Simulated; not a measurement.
# Co2As4, a composed functional: a self-consistent calculation at fixed positions

Program: an electronic-structure code (development build), plane waves with its own PAW datasets. The cell is a known structure type with other elements put in, at an estimated volume. It was generated, and needn't be a real material.

## Input

Lengths are in Å, energies in eV and positions fractional. Keys for the starting density, mixing and convergence are left out.

```yaml
crystal:
  lattice:
    - [5.422937, 0.0, 0.0]
    - [0.0, 6.177746, 0.0]
    - [0.0, 0.0, 2.965786]
  atoms:
    - { symbol: Co, position: [0.0, 0.0, 0.0] }
    - { symbol: Co, position: [0.5, 0.5, 0.5] }
    - { symbol: As, position: [0.17, 0.3666, 0.0] }
    - { symbol: As, position: [0.83, 0.6334, 0.0] }
    - { symbol: As, position: [0.67, 0.1334, 0.5] }
    - { symbol: As, position: [0.33, 0.8666, 0.5] }
kpoints:
  mp_grid: { grid: [2, 2, 4], shift: [0, 0, 0] }
magnetization:
  spin_polarized: false
scf:
  occupations: { method: fermi_dirac }
hamiltonian:
  pseudopotentials: { kind: paw }
  xc: { exchange: pbe, correlation: pbe, exx: { coeff: 0.142 } }
basis:
  ecutwfc: 420
```

## Result

The hybrid ran on the mesh above. Its free energy and density were then corrected to a 4×3×6 mesh, by adding the change that a PBE run showed between the two meshes.

- Free energy: -29677.8259 eV per cell, -4946.3043 eV per atom (its zero depends on the PAW datasets)
- Valence electrons: 94
- k-points at the start of the run: 12
- Spin: not polarised

Electrons near each atom are the smooth valence density's integral over a sphere (radii in Å: Co 1.39, As 1.40). The spheres may overlap, only waves up to 11 Å⁻¹ are summed, and the values aren't ionic charges.

| Atom | Electrons |
|---|---|
| Co 1 | 16.90 |
| Co 2 | 16.90 |
| As 3 | 14.09 |
| As 4 | 14.09 |
| As 5 | 14.09 |
| As 6 | 14.09 |

Long-wave Fourier components of the smooth valence density, as its integral over the cell times exp(-iG·r), in electrons:

| h k l | d, Å | Re | Im |
|---|---|---|---|
| 1 1 0 | 4.075 | 13.5 | 0.00 |
| 1 -1 0 | 4.075 | 13.5 | 0.00 |
| 0 2 0 | 3.089 | 21.4 | 0.00 |
| 2 0 0 | 2.712 | 3.88 | 0.00 |
| 1 2 0 | 2.684 | 32.2 | 0.00 |
| 1 -2 0 | 2.684 | -32.2 | 0.00 |
| 0 1 1 | 2.674 | -1.06 | 0.00 |
| 0 1 -1 | 2.674 | -1.06 | 0.00 |
| 1 0 1 | 2.602 | 40.7 | 0.00 |
| 1 0 -1 | 2.602 | 40.7 | 0.00 |
| 2 1 0 | 2.483 | -21.9 | 0.00 |
| 2 -1 0 | 2.483 | 21.9 | 0.00 |
| 1 1 1 | 2.398 | -22.0 | 0.00 |
| 1 1 -1 | 2.398 | -22.0 | 0.00 |

This state isn't known to be the ground state.
